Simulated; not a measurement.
# B2Ir3Er, PBEsol with spin-orbit coupling: a self-consistent calculation at fixed positions

Program: an electronic-structure code (development build), plane waves with its own PAW datasets. The cell matches entry 1510668 of the Crystallography Open Database, at 1.024 times its volume per atom.

## Input

Lengths are in Å, energies in eV and positions fractional. Keys for the starting density, mixing and convergence are left out.

```yaml
crystal:
  lattice:
    - [5.451504, 0.0, 0.0]
    - [2.725752, -4.72635, 0.0]
    - [0.06545, 0.0, -3.124682]
  atoms:
    - { symbol: B, position: [0.333, 0.334, 0.0] }
    - { symbol: B, position: [0.667, 0.666, 0.0] }
    - { symbol: Ir, position: [0.5, 0.5, 0.5], spin: 1, spin_axis: [0.02094, 0.0, -0.99978] }
    - { symbol: Ir, position: [0.0, 0.5, 0.5], spin: 1, spin_axis: [0.02094, 0.0, -0.99978] }
    - { symbol: Ir, position: [0.5, 0.0, 0.5], spin: 1, spin_axis: [0.02094, 0.0, -0.99978] }
    - { symbol: Er, position: [0.0, 0.0, 0.0], spin: 3, spin_axis: [0.02094, 0.0, -0.99978] }
kpoints:
  mp_grid: { grid: [4, 4, 6], shift: [0.0, 0.5, 0.0] }
magnetization:
  noncollinear: true
  spin_orbit: true
scf:
  occupations: { method: fermi_dirac, width: 0.0222 }
hamiltonian:
  pseudopotentials: { kind: paw_fr }
  xc: pbesol
basis:
  ecutwfc: 420
```

## Result

- Free energy: -47787.2672 eV per cell, -7964.5445 eV per atom (its zero depends on the PAW datasets)
- Energy extrapolated to zero smearing: -47787.2612 eV per cell
- Valence electrons: 79
- k-points at the start of the run: 32
- Spin: spinor wavefunctions
- Total spin moment of the cell: about (-1.6, 0.0, -1.8) μB

Electrons near each atom are the smooth valence density's integral over a sphere (radii in Å: B 1.15, Ir 1.40, Er 1.40). The spheres may overlap, only waves up to 11 Å⁻¹ are summed, and the values aren't ionic charges. The spin moments are the program's own, under a smooth weight round each atom that overlaps its neighbours', so an atom can show some of a neighbour's spin and they needn't add up to the total.

| Atom | Electrons | Spin moment (x, y, z), μB |
|---|---|---|
| B 1 | 3.15 | 0.00, 0.00, 0.00 |
| B 2 | 3.15 | 0.00, 0.00, 0.00 |
| Ir 3 | 16.33 | 0.00, -0.01, -0.03 |
| Ir 4 | 16.33 | 0.00, 0.01, -0.03 |
| Ir 5 | 16.32 | -0.02, 0.00, -0.02 |
| Er 6 | 19.98 | -1.55, 0.00, -1.65 |

Long-wave Fourier components of the smooth valence density, as its integral over the cell times exp(-iG·r), in electrons:

| h k l | d, Å | Re | Im |
|---|---|---|---|
| 0 1 0 | 4.726 | 2.40 | 0.00 |
| 1 0 0 | 4.722 | 2.43 | 0.00 |
| 1 1 0 | 4.722 | 2.43 | 0.00 |
| 0 0 1 | 3.125 | -13.2 | 0.00 |
| 1 2 0 | 2.728 | 6.62 | 0.00 |
| 1 -1 0 | 2.728 | 6.62 | 0.00 |
| 2 1 0 | 2.725 | 6.61 | 0.00 |
| 1 0 1 | 2.628 | 20.7 | 0.00 |
| 1 1 1 | 2.628 | 20.7 | 0.00 |
| 0 1 1 | 2.607 | 20.5 | 0.00 |
| 0 1 -1 | 2.607 | 20.5 | 0.00 |
| 1 0 -1 | 2.584 | 20.3 | 0.00 |
| 1 1 -1 | 2.584 | 20.3 | 0.00 |
| 0 2 0 | 2.363 | 33.4 | 0.00 |

This state isn't known to be the ground state. An open f shell has many self-consistent states, and a run often ends in a higher one.
